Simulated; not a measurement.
# F6Rb2Co, a composed functional: a self-consistent calculation at fixed positions

Program: an electronic-structure code (development build), plane waves with its own PAW datasets. The cell is strained, with displaced atoms. It was generated, and needn't be a real material.

## Input

Lengths are in Å, energies in eV and positions fractional. Keys for the starting density, mixing and convergence are left out.

```yaml
crystal:
  lattice:
    - [-0.008758, 4.222308, 4.211023]
    - [4.220535, -0.018088, 4.220353]
    - [4.205899, 4.217002, -0.003452]
  atoms:
    - { symbol: F, position: [0.799846, 0.196916, 0.191827] }
    - { symbol: F, position: [0.183434, 0.812037, 0.196143] }
    - { symbol: F, position: [0.191356, 0.805224, 0.809242] }
    - { symbol: F, position: [0.820465, 0.187546, 0.800883] }
    - { symbol: F, position: [0.191778, 0.202026, 0.812744] }
    - { symbol: F, position: [0.807211, 0.800383, 0.197251] }
    - { symbol: Rb, position: [0.252155, 0.231207, 0.266369] }
    - { symbol: Rb, position: [0.74971, 0.747381, 0.756332] }
    - { symbol: Co, position: [0.989801, 0.012009, 0.998675] }
kpoints:
  mp_grid: { grid: [4, 4, 4], shift: [0.5, 0.0, 0.5] }
magnetization:
  spin_polarized: false
scf:
  occupations: { method: fermi_dirac }
  lower_state_search: "off"
hamiltonian:
  pseudopotentials: { kind: paw }
  xc:
    exchange: { pbe: { weight: 1.0, kappa: 1.01, mu: 0.1837 } }
    correlation: lyp
basis:
  ecutwfc: 420
```

## Result

- Free energy: -16451.1881 eV per cell, -1827.9098 eV per atom (its zero depends on the PAW datasets)
- Energy extrapolated to zero smearing: -16451.0564 eV per cell
- Valence electrons: 77
- k-points at the start of the run: 32
- Spin: not polarised

Electrons near each atom are the smooth valence density's integral over a sphere (radii in Å: F 0.96, Rb 1.40, Co 1.39). The spheres may overlap, only waves up to 11 Å⁻¹ are summed, and the values aren't ionic charges.

| Atom | Electrons |
|---|---|
| F 1 | 6.87 |
| F 2 | 6.82 |
| F 3 | 6.80 |
| F 4 | 6.92 |
| F 5 | 6.81 |
| F 6 | 6.81 |
| Rb 7 | 7.45 |
| Rb 8 | 7.46 |
| Co 9 | 22.67 |

Long-wave Fourier components of the smooth valence density, as its integral over the cell times exp(-iG·r), in electrons:

| h k l | d, Å | Re | Im |
|---|---|---|---|
| 0 1 0 | 4.890 | 28.3 | -1.04 |
| 1 0 0 | 4.876 | 28.7 | 0.94 |
| 0 0 1 | 4.868 | 27.5 | 0.02 |
| 1 1 1 | 4.863 | 27.6 | -0.12 |
| 1 0 1 | 4.229 | 18.3 | 1.88 |
| 0 1 1 | 4.218 | 17.8 | -1.15 |
| 1 1 0 | 4.217 | 17.6 | -0.70 |
| 1 -1 0 | 2.994 | 15.4 | 1.01 |
| 0 1 -1 | 2.991 | 14.5 | -0.05 |
| 1 2 1 | 2.984 | 14.2 | -0.19 |
| 2 1 1 | 2.982 | 15.2 | 1.49 |
| 1 0 -1 | 2.980 | 14.8 | 0.45 |
| 1 1 2 | 2.978 | 14.9 | -1.52 |
| 1 -1 1 | 2.555 | 7.54 | 1.83 |

This state isn't known to be the ground state.
